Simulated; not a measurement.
# Mg2In4S8, r2SCAN: a self-consistent calculation at fixed positions

Program: an electronic-structure code (development build), plane waves with its own PAW datasets. The cell matches entry 9012321 of the Crystallography Open Database, at 1.006 times its volume per atom.

## Input

Lengths are in Å, energies in eV and positions fractional. Keys for the starting density, mixing and convergence are left out.

```yaml
crystal:
  lattice:
    - [0.0, 5.354586, 5.354586]
    - [5.354586, 0.0, 5.354586]
    - [5.354586, 5.354586, 0.0]
  atoms:
    - { symbol: Mg, position: [0.0, 0.0, 0.0] }
    - { symbol: Mg, position: [0.25, 0.25, 0.25] }
    - { symbol: In, position: [0.625, 0.625, 0.625] }
    - { symbol: In, position: [0.125, 0.625, 0.625] }
    - { symbol: In, position: [0.625, 0.625, 0.125] }
    - { symbol: In, position: [0.625, 0.125, 0.625] }
    - { symbol: S, position: [0.384, 0.384, 0.384] }
    - { symbol: S, position: [0.402, 0.866, 0.866] }
    - { symbol: S, position: [0.384, 0.384, 0.848] }
    - { symbol: S, position: [0.866, 0.402, 0.866] }
    - { symbol: S, position: [0.848, 0.384, 0.384] }
    - { symbol: S, position: [0.866, 0.866, 0.866] }
    - { symbol: S, position: [0.384, 0.848, 0.384] }
    - { symbol: S, position: [0.866, 0.866, 0.402] }
kpoints:
  mp_grid: { grid: [3, 3, 3], shift: [0.0, 0.0, 0.0] }
magnetization:
  spin_polarized: false
scf:
  occupations: { method: fermi_dirac }
  lower_state_search: "off"
hamiltonian:
  pseudopotentials: { kind: paw }
  xc: r2scan
basis:
  ecutwfc: 500
```

## Result

- Free energy: -33561.0737 eV per cell, -2397.2196 eV per atom (its zero depends on the PAW datasets)
- Energy extrapolated to zero smearing: -33561.0737 eV per cell
- Valence electrons: 120
- k-points at the start of the run: 4
- Spin: not polarised

Electrons near each atom are the smooth valence density's integral over a sphere (radii in Å: Mg 1.40, In 1.40, S 1.32). The spheres may overlap, only waves up to 11 Å⁻¹ are summed, and the values aren't ionic charges.

| Atom | Electrons |
|---|---|
| Mg 1 | 8.96 |
| Mg 2 | 8.96 |
| In 3 | 11.44 |
| In 4 | 11.44 |
| In 5 | 11.44 |
| In 6 | 11.44 |
| S 7 | 5.44 |
| S 8 | 5.44 |
| S 9 | 5.44 |
| S 10 | 5.44 |
| S 11 | 5.44 |
| S 12 | 5.44 |
| S 13 | 5.44 |
| S 14 | 5.44 |

Long-wave Fourier components of the smooth valence density, as its integral over the cell times exp(-iG·r), in electrons:

| h k l | d, Å | Re | Im |
|---|---|---|---|
| 0 0 1 | 6.183 | -9.19 | 9.19 |
| 0 1 0 | 6.183 | -9.19 | 9.19 |
| 1 0 0 | 6.183 | -9.19 | 9.19 |
| 1 1 1 | 6.183 | -9.19 | -9.19 |
| 0 1 -1 | 3.786 | 15.7 | 0.00 |
| 1 0 -1 | 3.786 | 15.7 | 0.00 |
| 1 1 2 | 3.786 | 15.7 | 0.00 |
| 1 -1 0 | 3.786 | 15.7 | 0.00 |
| 1 2 1 | 3.786 | 15.7 | 0.00 |
| 2 1 1 | 3.786 | 15.7 | 0.00 |
| 0 1 2 | 3.229 | 18.1 | 18.1 |
| 0 2 1 | 3.229 | 18.1 | 18.1 |
| 1 0 2 | 3.229 | 18.1 | 18.1 |
| 1 1 -1 | 3.229 | 18.1 | -18.1 |

This state isn't known to be the ground state.
